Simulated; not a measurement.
# Mo4In2O16Rb2, r2SCAN: a self-consistent calculation at fixed positions

Program: an electronic-structure code (development build), plane waves with its own PAW datasets. The cell is strained, with displaced atoms. It was generated, and needn't be a real material.

## Input

Lengths are in Å, energies in eV and positions fractional. Keys for the starting density, mixing and convergence are left out.

```yaml
crystal:
  lattice:
    - [5.82406, -0.022319, -7.61603]
    - [-2.905608, 5.107073, 0.01965]
    - [5.732513, -0.015705, 7.546172]
  atoms:
    - { symbol: Mo, position: [0.03416, 0.638134, 0.273684], spin: 2.0 }
    - { symbol: Mo, position: [0.52904, 0.643087, 0.773265], spin: 2.0 }
    - { symbol: Mo, position: [0.44179, 0.330646, 0.217155], spin: 2.0 }
    - { symbol: Mo, position: [0.94374, 0.336672, 0.719645], spin: 2.0 }
    - { symbol: In, position: [0.003998, 0.008115, 0.980656] }
    - { symbol: In, position: [0.492692, 0.983322, 0.48296] }
    - { symbol: O, position: [0.426655, 0.669338, 0.928037] }
    - { symbol: O, position: [0.935289, 0.687533, 0.405292] }
    - { symbol: O, position: [0.08191, 0.350728, 0.590491] }
    - { symbol: O, position: [0.587519, 0.344192, 0.082371] }
    - { symbol: Rb, position: [0.252295, 0.002994, 0.754521] }
    - { symbol: Rb, position: [0.751592, 0.004125, 0.242872] }
    - { symbol: O, position: [0.473426, 0.266129, 0.659956] }
    - { symbol: O, position: [0.99689, 0.303896, 0.165273] }
    - { symbol: O, position: [0.257884, 0.841811, 0.431397] }
    - { symbol: O, position: [0.753501, 0.833025, 0.928648] }
    - { symbol: O, position: [0.479515, 0.850851, 0.657111] }
    - { symbol: O, position: [0.988142, 0.84145, 0.156384] }
    - { symbol: O, position: [0.244228, 0.170768, 0.069638] }
    - { symbol: O, position: [0.734022, 0.159074, 0.56234] }
    - { symbol: O, position: [0.006447, 0.709267, 0.830702] }
    - { symbol: O, position: [0.501572, 0.708878, 0.342493] }
    - { symbol: O, position: [0.021901, 0.157169, 0.837524] }
    - { symbol: O, position: [0.510164, 0.152057, 0.33302] }
kpoints:
  mp_grid: { grid: [2, 4, 2], shift: [0.5, 0.0, 0.5] }
magnetization:
  spin_polarized: true
scf:
  occupations: { method: fermi_dirac, width: 0.0114 }
hamiltonian:
  pseudopotentials: { kind: paw }
  xc: r2scan
basis:
  ecutwfc: 500
```

## Result

- Free energy: -46743.9474 eV per cell, -1947.6645 eV per atom (its zero depends on the PAW datasets)
- Energy extrapolated to zero smearing: -46743.9474 eV per cell
- Valence electrons: 196
- k-points at the start of the run: 8
- Spin: collinear, with every site's spin moment under 0.01 μB

Electrons near each atom are the smooth valence density's integral over a sphere (radii in Å: Mo 1.40, In 1.40, O 0.95, Rb 1.40). The spheres may overlap, only waves up to 11 Å⁻¹ are summed, and the values aren't ionic charges.

| Atom | Electrons |
|---|---|
| Mo 1 | 13.51 |
| Mo 2 | 12.69 |
| Mo 3 | 13.07 |
| Mo 4 | 12.86 |
| In 5 | 12.30 |
| In 6 | 12.52 |
| O 7 | 5.47 |
| O 8 | 5.65 |
| O 9 | 5.42 |
| O 10 | 5.39 |
| Rb 11 | 7.49 |
| Rb 12 | 7.47 |
| O 13 | 5.64 |
| O 14 | 5.78 |
| O 15 | 5.67 |
| O 16 | 5.61 |
| O 17 | 5.66 |
| O 18 | 5.65 |
| O 19 | 5.80 |
| O 20 | 5.69 |
| O 21 | 5.73 |
| O 22 | 5.78 |
| O 23 | 5.80 |
| O 24 | 5.75 |

Long-wave Fourier components of the smooth valence density, as its integral over the cell times exp(-iG·r), in electrons:

| h k l | d, Å | Re | Im |
|---|---|---|---|
| 1 0 0 | 8.402 | -0.35 | -3.30 |
| 0 0 1 | 8.324 | 0.76 | -0.39 |
| 1 0 -1 | 7.581 | 21.1 | -0.54 |
| 1 -1 0 | 5.491 | -1.61 | 0.33 |
| 0 1 -1 | 5.466 | -1.75 | -2.91 |
| 0 1 0 | 5.098 | 16.8 | -0.73 |
| 1 -1 1 | 5.041 | 23.7 | 2.00 |
| 1 0 1 | 5.013 | 21.1 | 1.87 |
| 2 0 -1 | 4.531 | -0.43 | -2.07 |
| 1 0 -2 | 4.495 | -2.78 | -0.64 |
| 1 -1 -1 | 4.232 | 69.2 | -3.24 |
| 1 1 -1 | 4.229 | -22.9 | -5.11 |
| 2 -1 0 | 4.219 | -20.6 | -3.70 |
| 2 0 0 | 4.201 | 71.6 | 5.39 |

This state isn't known to be the ground state.
